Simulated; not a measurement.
# Cl, r2SCAN: a self-consistent calculation at fixed positions

Program: an electronic-structure code (development build), plane waves with its own PAW datasets. The system is an isolated atom, molecule or cluster in a periodic box.

## Input

Lengths are in Å, energies in eV and positions fractional. Keys for the starting density, mixing and convergence are left out.

```yaml
crystal:
  lattice:
    - [10.807362, 0.0, 0.0]
    - [0.0, 8.580958, 0.0]
    - [0.0, 0.0, 11.184945]
  atoms:
    - { symbol: Cl, position: [0.036394, 0.341982, 0.360174] }
kpoints:
  mp_grid: { grid: [1, 1, 1], shift: [0.0, 0.0, 0.0] }
magnetization:
  spin_polarized: false
scf:
  occupations: { method: fermi_dirac }
  lower_state_search: "off"
hamiltonian:
  pseudopotentials: { kind: paw }
  xc: r2scan
basis:
  ecutwfc: 500
```

## Result

- Free energy: -1081.8344 eV per cell, -1081.8344 eV per atom (its zero depends on the PAW datasets)
- Energy extrapolated to zero smearing: -1081.6992 eV per cell
- Valence electrons: 7
- k-points at the start of the run: 1
- Spin: not polarised

Electrons near each atom are the smooth valence density's integral over a sphere (radii in Å: Cl 1.28). The spheres may overlap, only waves up to 11 Å⁻¹ are summed, and the values aren't ionic charges.

| Atom | Electrons |
|---|---|
| Cl 1 | 5.83 |

Long-wave Fourier components of the smooth valence density, as its integral over the cell times exp(-iG·r), in electrons:

| h k l | d, Å | Re | Im |
|---|---|---|---|
| 0 0 1 | 11.185 | -4.23 | -5.11 |
| 1 0 0 | 10.807 | 6.43 | -1.50 |
| 0 1 0 | 8.581 | -3.49 | -5.35 |
| 1 0 1 | 7.772 | -4.98 | -3.79 |
| 1 0 -1 | 7.772 | -2.80 | 5.60 |
| 0 1 1 | 6.808 | -1.79 | 5.78 |
| 0 1 -1 | 6.808 | 6.02 | 0.69 |
| 1 1 0 | 6.720 | -4.35 | -4.17 |
| 1 -1 0 | 6.720 | -2.06 | 5.67 |
| 1 1 1 | 5.761 | -0.41 | 5.70 |
| 1 1 -1 | 5.761 | 5.68 | -0.65 |
| 1 -1 1 | 5.761 | 5.38 | -1.92 |
| 1 -1 -1 | 5.761 | -2.89 | -4.94 |
| 0 0 2 | 5.593 | -1.05 | 5.55 |

This state isn't known to be the ground state.
